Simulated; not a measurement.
# I6Si2, PBE: a self-consistent calculation at fixed positions

Program: an electronic-structure code (development build), plane waves with its own PAW datasets. The cell is strained, with displaced atoms. It was generated, and needn't be a real material.

## Input

Lengths are in Å, energies in eV and positions fractional. Keys for the starting density, mixing and convergence are left out.

```yaml
crystal:
  lattice:
    - [7.241106, -0.078449, -0.08579]
    - [-3.688492, 5.940058, 0.086649]
    - [-3.73212, 2.058536, 7.433452]
  atoms:
    - { symbol: I, position: [0.401993, 0.230315, 0.279453] }
    - { symbol: I, position: [0.764296, 0.929555, 0.260193] }
    - { symbol: I, position: [0.122959, 0.596567, 0.253584] }
    - { symbol: I, position: [0.603539, 0.77764, 0.747172] }
    - { symbol: I, position: [0.241539, 0.084458, 0.76837] }
    - { symbol: I, position: [0.890452, 0.420078, 0.73867] }
    - { symbol: Si, position: [0.07268, 0.939763, 0.150613] }
    - { symbol: Si, position: [0.945992, 0.041022, 0.862116] }
kpoints:
  mp_grid: { grid: [3, 3, 3], shift: [0.5, 0.0, 0.5] }
magnetization:
  spin_polarized: false
scf:
  occupations: { method: fermi_dirac, width: 0.029 }
  lower_state_search: "off"
hamiltonian:
  pseudopotentials: { kind: paw }
  xc: pbe
basis:
  ecutwfc: 420
```

## Result

- Free energy: -46350.5411 eV per cell, -5793.8176 eV per atom (its zero depends on the PAW datasets)
- Energy extrapolated to zero smearing: -46350.5411 eV per cell
- Valence electrons: 110
- k-points at the start of the run: 14
- Spin: not polarised

Electrons near each atom are the smooth valence density's integral over a sphere (radii in Å: I 1.40, Si 1.40). The spheres may overlap, only waves up to 11 Å⁻¹ are summed, and the values aren't ionic charges.

| Atom | Electrons |
|---|---|
| I 1 | 15.17 |
| I 2 | 15.05 |
| I 3 | 15.16 |
| I 4 | 15.23 |
| I 5 | 15.12 |
| I 6 | 15.08 |
| Si 7 | 3.77 |
| Si 8 | 3.86 |

Long-wave Fourier components of the smooth valence density, as its integral over the cell times exp(-iG·r), in electrons:

| h k l | d, Å | Re | Im |
|---|---|---|---|
| 0 0 1 | 7.374 | 0.20 | -0.02 |
| 1 -1 -1 | 6.042 | 1.67 | -0.91 |
| 1 0 0 | 5.870 | 5.41 | -0.76 |
| 0 1 0 | 5.680 | 10.4 | 0.34 |
| 1 0 -1 | 5.377 | 13.0 | -2.08 |
| 1 -1 0 | 5.366 | 4.11 | -0.24 |
| 0 1 1 | 5.236 | 5.83 | 0.77 |
| 1 -1 -2 | 4.195 | -3.09 | -6.86 |
| 1 0 1 | 4.075 | -4.38 | -1.15 |
| 0 1 -1 | 4.007 | 2.10 | 2.01 |
| 0 0 2 | 3.687 | -69.9 | 6.96 |
| 2 -1 -1 | 3.619 | -36.7 | -1.43 |
| 1 0 -2 | 3.605 | -5.50 | 3.51 |
| 0 1 2 | 3.564 | 0.45 | 4.10 |

This state isn't known to be the ground state.
